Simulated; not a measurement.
# Si2Pt2Th, PBEsol: a self-consistent calculation at fixed positions

Program: an electronic-structure code (development build), plane waves with its own PAW datasets. The cell is strained, with displaced atoms. It was generated, and needn't be a real material.

## Input

Lengths are in Å, energies in eV and positions fractional. Keys for the starting density, mixing and convergence are left out.

```yaml
crystal:
  lattice:
    - [0.000637, 4.263381, 0.01129]
    - [4.286592, 0.000637, 0.01078]
    - [2.13122, 2.119029, -4.933223]
  atoms:
    - { symbol: Si, position: [0.373329, 0.381582, 0.258421] }
    - { symbol: Si, position: [0.618355, 0.611355, 0.766729] }
    - { symbol: Pt, position: [0.747361, 0.254255, 0.503689] }
    - { symbol: Pt, position: [0.238369, 0.736791, 0.515618] }
    - { symbol: Th, position: [0.01409, 0.000471, 0.999055] }
kpoints:
  mp_grid: { grid: [5, 5, 4], shift: [0.0, 0.0, 0.5] }
magnetization:
  spin_polarized: false
scf:
  occupations: { method: fermi_dirac }
  lower_state_search: "off"
hamiltonian:
  pseudopotentials: { kind: paw }
  xc: pbesol
basis:
  ecutwfc: 420
```

## Result

- Free energy: -39072.0327 eV per cell, -7814.4065 eV per atom (its zero depends on the PAW datasets)
- Energy extrapolated to zero smearing: -39071.9878 eV per cell
- Valence electrons: 56
- k-points at the start of the run: 50
- Spin: not polarised

Electrons near each atom are the smooth valence density's integral over a sphere (radii in Å: Si 1.40, Pt 1.40, Th 1.40). The spheres may overlap, only waves up to 11 Å⁻¹ are summed, and the values aren't ionic charges.

| Atom | Electrons |
|---|---|
| Si 1 | 3.77 |
| Si 2 | 3.75 |
| Pt 3 | 17.23 |
| Pt 4 | 17.23 |
| Th 5 | 8.50 |

Long-wave Fourier components of the smooth valence density, as its integral over the cell times exp(-iG·r), in electrons:

| h k l | d, Å | Re | Im |
|---|---|---|---|
| 0 0 1 | 4.944 | -21.7 | 1.83 |
| 0 1 0 | 3.940 | 1.60 | -0.12 |
| 0 1 1 | 3.926 | 3.79 | 0.16 |
| 1 0 0 | 3.922 | 3.90 | -0.57 |
| 1 0 1 | 3.908 | 3.41 | -0.36 |
| 1 1 1 | 3.023 | -15.9 | -0.68 |
| 1 -1 0 | 3.022 | -16.0 | -0.69 |
| 0 1 -1 | 2.619 | 5.26 | 0.21 |
| 1 0 -1 | 2.614 | 2.30 | -0.30 |
| 0 1 2 | 2.607 | 3.95 | -0.13 |
| 1 0 2 | 2.601 | 2.60 | -0.24 |
| 1 1 0 | 2.588 | 21.2 | 1.13 |
| 1 -1 -1 | 2.579 | 21.0 | 1.20 |
| 1 -1 1 | 2.579 | 21.1 | -1.02 |

This state isn't known to be the ground state.
